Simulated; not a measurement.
# Ni2Ga4O8, a composed functional: a self-consistent calculation at fixed positions

Program: an electronic-structure code (development build), plane waves with its own PAW datasets. The cell is a known structure type with other elements put in, at an estimated volume. It was generated, and needn't be a real material.

## Input

Lengths are in Å, energies in eV and positions fractional. Keys for the starting density, mixing and convergence are left out.

```yaml
crystal:
  lattice:
    - [0.0, 6.06175679, 0.0]
    - [6.06175679, 0.0, 0.0]
    - [3.03087839, 3.03087839, -4.42388709]
  atoms:
    - { symbol: Ni, position: [0.625, 0.375, 0.25] }
    - { symbol: Ni, position: [0.375, 0.625, 0.75] }
    - { symbol: Ga, position: [0.0, 0.0, 0.0] }
    - { symbol: Ga, position: [0.0, 0.5, 0.5] }
    - { symbol: Ga, position: [0.5, 0.0, 0.0] }
    - { symbol: Ga, position: [0.0, 0.0, 0.5] }
    - { symbol: O, position: [0.2158, 0.2337, 0.5326] }
    - { symbol: O, position: [0.2337, 0.7516, 0.0326] }
    - { symbol: O, position: [0.7516, 0.2337, 0.5326] }
    - { symbol: O, position: [0.2337, 0.2158, 0.0326] }
    - { symbol: O, position: [0.7842, 0.7663, 0.4674] }
    - { symbol: O, position: [0.7663, 0.7842, 0.9674] }
    - { symbol: O, position: [0.2484, 0.7663, 0.4674] }
    - { symbol: O, position: [0.7663, 0.2484, 0.9674] }
kpoints:
  mp_grid: { grid: [4, 4, 4], shift: [0.0, 0.0, 0.0] }
magnetization:
  spin_polarized: false
scf:
  occupations: { method: fermi_dirac }
  lower_state_search: "off"
hamiltonian:
  pseudopotentials: { kind: paw }
  xc: { exchange: { b88: 0.86, rpw86: 0.14 }, correlation: pbe }
basis:
  ecutwfc: 420
```

## Result

- Free energy: -31436.0483 eV per cell, -2245.4320 eV per atom (its zero depends on the PAW datasets)
- Energy extrapolated to zero smearing: -31435.7896 eV per cell
- Valence electrons: 136
- k-points at the start of the run: 13
- Spin: not polarised

Electrons near each atom are the smooth valence density's integral over a sphere (radii in Å: Ni 1.38, Ga 1.40, O 0.95). The spheres may overlap, only waves up to 11 Å⁻¹ are summed, and the values aren't ionic charges.

| Atom | Electrons |
|---|---|
| Ni 1 | 17.42 |
| Ni 2 | 17.42 |
| Ga 3 | 12.45 |
| Ga 4 | 12.45 |
| Ga 5 | 12.45 |
| Ga 6 | 12.45 |
| O 7 | 5.67 |
| O 8 | 5.67 |
| O 9 | 5.67 |
| O 10 | 5.67 |
| O 11 | 5.67 |
| O 12 | 5.67 |
| O 13 | 5.67 |
| O 14 | 5.67 |

Long-wave Fourier components of the smooth valence density, as its integral over the cell times exp(-iG·r), in electrons:

| h k l | d, Å | Re | Im |
|---|---|---|---|
| 0 1 0 | 5.001 | 4.10 | 0.00 |
| 0 1 1 | 5.001 | 4.10 | 0.00 |
| 1 0 0 | 5.001 | 4.10 | 0.00 |
| 1 0 1 | 5.001 | -4.10 | 0.00 |
| 1 1 0 | 3.078 | 28.1 | 0.00 |
| 1 1 2 | 3.078 | -28.1 | 0.00 |
| 1 -1 1 | 3.078 | -28.1 | 0.00 |
| 1 -1 -1 | 3.078 | 28.1 | 0.00 |
| 0 2 1 | 3.031 | 27.5 | 0.00 |
| 2 0 1 | 3.031 | -27.5 | 0.00 |
| 0 1 2 | 2.652 | 31.6 | 0.00 |
| 0 1 -1 | 2.652 | 31.6 | 0.00 |
| 1 0 2 | 2.652 | 31.6 | 0.00 |
| 1 0 -1 | 2.652 | -31.6 | 0.00 |

This state isn't known to be the ground state.
